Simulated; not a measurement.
# Cu2Sc2O4, PBE: a self-consistent calculation at fixed positions

Program: an electronic-structure code (development build), plane waves with its own PAW datasets. The cell matches entry 4000168 of the Crystallography Open Database, at 1.006 times its volume per atom.

## Input

Lengths are in Å, energies in eV and positions fractional. Keys for the starting density, mixing and convergence are left out.

```yaml
crystal:
  lattice:
    - [3.25385405, 0.0, 0.0]
    - [-1.62692702, 2.81792258, 0.0]
    - [0.0, 0.0, 11.45943425]
  atoms:
    - { symbol: Cu, position: [0.3333, 0.6667, 0.25], spin: 1.0 }
    - { symbol: Cu, position: [0.6666, 0.3333, 0.75], spin: 1.0 }
    - { symbol: Sc, position: [0.0, 0.0, 0.0] }
    - { symbol: Sc, position: [0.0, 0.0, 0.5] }
    - { symbol: O, position: [0.3333, 0.6667, 0.09] }
    - { symbol: O, position: [0.6666, 0.3333, 0.59] }
    - { symbol: O, position: [0.3333, 0.6667, 0.41] }
    - { symbol: O, position: [0.6667, 0.3334, 0.91] }
kpoints:
  mp_grid: { grid: [6, 6, 2], shift: [0.0, 0.0, 0.5] }
magnetization:
  spin_polarized: true
scf:
  occupations: { method: fermi_dirac }
hamiltonian:
  pseudopotentials: { kind: paw }
  xc: pbe
total_charge: 1
basis:
  ecutwfc: 420
```

## Result

- Free energy: -19809.4334 eV per cell, -2476.1792 eV per atom (its zero depends on the PAW datasets)
- Energy extrapolated to zero smearing: -19809.3580 eV per cell
- Valence electrons: 83
- k-points at the start of the run: 36
- Spin: collinear
- Total spin moment of the cell: about 0.8 μB

Electrons near each atom are the smooth valence density's integral over a sphere (radii in Å: Cu 1.40, Sc 1.40, O 0.95). The spheres may overlap, only waves up to 11 Å⁻¹ are summed, and the values aren't ionic charges. The spin moments are the program's own, from other spheres that don't overlap.

| Atom | Electrons | Spin moment, μB |
|---|---|---|
| Cu 1 | 18.77 | 0.27 |
| Cu 2 | 18.77 | 0.27 |
| Sc 3 | 9.76 | 0.00 |
| Sc 4 | 9.77 | 0.00 |
| O 5 | 5.72 | 0.04 |
| O 6 | 5.72 | 0.04 |
| O 7 | 5.72 | 0.04 |
| O 8 | 5.72 | 0.04 |

Long-wave Fourier components of the smooth valence density, as its integral over the cell times exp(-iG·r), in electrons:

| h k l | d, Å | Re | Im |
|---|---|---|---|
| 0 0 2 | 5.730 | -7.09 | 0.00 |
| 0 0 4 | 2.865 | 29.3 | 0.00 |
| 0 1 0 | 2.818 | -10.8 | 0.00 |
| 1 0 0 | 2.818 | -10.8 | -0.01 |
| 1 -1 0 | 2.818 | -10.8 | -0.01 |
| 0 1 1 | 2.736 | 31.8 | 0.00 |
| 0 1 -1 | 2.736 | -31.8 | 0.00 |
| 1 0 1 | 2.736 | -31.8 | -0.01 |
| 1 0 -1 | 2.736 | 31.8 | 0.01 |
| 1 -1 1 | 2.736 | 31.8 | 0.01 |
| 1 -1 -1 | 2.736 | -31.8 | -0.01 |
| 0 1 2 | 2.529 | 20.6 | 0.00 |
| 0 1 -2 | 2.529 | 20.6 | 0.00 |
| 1 0 2 | 2.529 | 20.6 | 0.01 |

This state isn't known to be the ground state.
